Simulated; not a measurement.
# Ni2O4H4, r2SCAN: a self-consistent calculation at fixed positions

Program: an electronic-structure code (development build), plane waves with its own PAW datasets. The cell matches entry 1548811 of the Crystallography Open Database, at 1.011 times its volume per atom.

## Input

Lengths are in Å, energies in eV and positions fractional. Keys for the starting density, mixing and convergence are left out.

```yaml
crystal:
  lattice:
    - [3.138582, 0.0, 4.623356]
    - [-1.569291, 2.718094, 0.0]
    - [3.138582, 0.0, -4.623356]
  atoms:
    - { symbol: Ni, position: [0.0, 0.0, 0.0], spin: 2.0 }
    - { symbol: Ni, position: [0.5, 0.0, 0.5], spin: 2.0 }
    - { symbol: O, position: [0.2743, 0.6667, 0.059] }
    - { symbol: O, position: [0.7743, 0.6667, 0.559] }
    - { symbol: O, position: [0.2257, 0.3333, 0.441] }
    - { symbol: O, position: [0.7257, 0.3333, 0.941] }
    - { symbol: H, position: [0.3935, 0.6667, 0.9398] }
    - { symbol: H, position: [0.8935, 0.6667, 0.4398] }
    - { symbol: H, position: [0.1065, 0.3333, 0.5602] }
    - { symbol: H, position: [0.6065, 0.3333, 0.0602] }
kpoints:
  mp_grid: { grid: [4, 7, 4], shift: [0.5, 0.0, 0.5] }
magnetization:
  spin_polarized: true
scf:
  occupations: { method: fermi_dirac, width: 0.0481 }
hamiltonian:
  pseudopotentials: { kind: paw }
  xc: r2scan
basis:
  ecutwfc: 500
```

## Result

- Free energy: -14027.8853 eV per cell, -1402.7885 eV per atom (its zero depends on the PAW datasets)
- Energy extrapolated to zero smearing: -14027.8853 eV per cell
- Valence electrons: 64
- k-points at the start of the run: 56
- Spin: collinear
- Total spin moment of the cell: about 4.0 μB

Electrons near each atom are the smooth valence density's integral over a sphere (radii in Å: Ni 1.38, O 0.95, H 0.66). The spheres may overlap, only waves up to 11 Å⁻¹ are summed, and the values aren't ionic charges. The spin moments are the program's own, from other spheres that don't overlap.

| Atom | Electrons | Spin moment, μB |
|---|---|---|
| Ni 1 | 17.65 | 1.67 |
| Ni 2 | 17.65 | 1.67 |
| O 3 | 5.78 | 0.08 |
| O 4 | 5.78 | 0.08 |
| O 5 | 5.78 | 0.08 |
| O 6 | 5.78 | 0.08 |
| H 7 | 0.77 | 0.00 |
| H 8 | 0.77 | 0.00 |
| H 9 | 0.77 | 0.00 |
| H 10 | 0.77 | 0.00 |

Long-wave Fourier components of the smooth valence density, as its integral over the cell times exp(-iG·r), in electrons:

| h k l | d, Å | Re | Im |
|---|---|---|---|
| 1 0 -1 | 4.623 | 33.2 | 0.00 |
| 0 1 0 | 2.718 | 16.4 | 0.00 |
| 1 0 1 | 2.718 | 16.4 | 0.00 |
| 1 -1 1 | 2.718 | 16.4 | 0.00 |
| 1 1 -1 | 2.343 | 35.5 | 0.00 |
| 1 -1 -1 | 2.343 | 9.93 | 0.00 |
| 2 0 0 | 2.343 | 9.93 | 0.00 |
| 2 -1 0 | 2.343 | 35.5 | 0.00 |
| 0 0 2 | 2.343 | 35.5 | 0.00 |
| 0 1 -2 | 2.343 | 9.93 | 0.00 |
| 2 0 -2 | 2.312 | 11.2 | 0.00 |
| 2 1 -2 | 1.761 | 25.9 | 0.00 |
| 2 -1 -2 | 1.761 | 19.9 | 0.00 |
| 3 0 -1 | 1.761 | 19.9 | 0.00 |

This state isn't known to be the ground state.
